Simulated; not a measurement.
# As4Nd2Ni4, PBE: a self-consistent calculation at fixed positions

Program: an electronic-structure code (development build), plane waves with its own PAW datasets. The cell is disordered. It was generated, and needn't be a real material.

## Input

Lengths are in Å, energies in eV and positions fractional. Keys for the starting density, mixing and convergence are left out.

```yaml
crystal:
  lattice:
    - [5.170453, -1.038641, -0.143212]
    - [0.777475, 5.731662, 0.349449]
    - [-0.082102, -0.518565, 5.898132]
  atoms:
    - { symbol: As, position: [0.56045, 0.277619, 0.182881] }
    - { symbol: As, position: [0.441424, 0.523278, 0.836004] }
    - { symbol: As, position: [0.305154, 0.303473, 0.506217] }
    - { symbol: As, position: [0.940037, 0.113115, 0.325038] }
    - { symbol: Nd, position: [0.866928, 0.576489, 0.541895] }
    - { symbol: Nd, position: [0.682196, 0.073414, 0.756551] }
    - { symbol: Ni, position: [0.226131, 0.878106, 0.9544] }
    - { symbol: Ni, position: [0.22692, 0.53989, 0.187378] }
    - { symbol: Ni, position: [0.813576, 0.747997, 0.092642] }
    - { symbol: Ni, position: [0.474361, 0.890391, 0.321357] }
kpoints:
  mp_grid: { grid: [4, 3, 3], shift: [0.5, 0.5, 0.0] }
magnetization:
  spin_polarized: false
scf:
  occupations: { method: fermi_dirac }
  lower_state_search: "off"
hamiltonian:
  pseudopotentials: { kind: paw }
  xc: pbe
basis:
  ecutwfc: 420
```

## Result

- Free energy: -57442.0521 eV per cell, -5744.2052 eV per atom (its zero depends on the PAW datasets)
- Energy extrapolated to zero smearing: -57441.4699 eV per cell
- Valence electrons: 160
- k-points at the start of the run: 18
- Spin: not polarised

Electrons near each atom are the smooth valence density's integral over a sphere (radii in Å: As 1.40, Nd 1.40, Ni 1.38). The spheres may overlap, only waves up to 11 Å⁻¹ are summed, and the values aren't ionic charges.

| Atom | Electrons |
|---|---|
| As 1 | 14.42 |
| As 2 | 14.29 |
| As 3 | 14.52 |
| As 4 | 14.29 |
| Nd 5 | 11.65 |
| Nd 6 | 11.69 |
| Ni 7 | 17.49 |
| Ni 8 | 17.81 |
| Ni 9 | 17.58 |
| Ni 10 | 17.62 |

Long-wave Fourier components of the smooth valence density, as its integral over the cell times exp(-iG·r), in electrons:

| h k l | d, Å | Re | Im |
|---|---|---|---|
| 0 0 1 | 5.917 | 11.6 | -32.8 |
| 0 1 0 | 5.780 | -1.12 | 10.7 |
| 1 0 0 | 5.263 | -18.7 | -9.61 |
| 0 1 -1 | 4.198 | -1.43 | 31.2 |
| 0 1 1 | 4.074 | 2.66 | 22.8 |
| 1 -1 0 | 4.025 | 1.99 | 4.76 |
| 1 0 -1 | 3.983 | -0.41 | -2.18 |
| 1 0 1 | 3.884 | -4.07 | -7.21 |
| 1 1 0 | 3.770 | 1.23 | 21.3 |
| 1 -1 1 | 3.330 | 9.25 | -6.28 |
| 1 -1 -1 | 3.326 | -11.7 | -19.2 |
| 1 1 -1 | 3.235 | 17.0 | -1.73 |
| 1 1 1 | 3.127 | 26.6 | 18.9 |
| 0 0 2 | 2.959 | -9.24 | 1.79 |

This state isn't known to be the ground state.
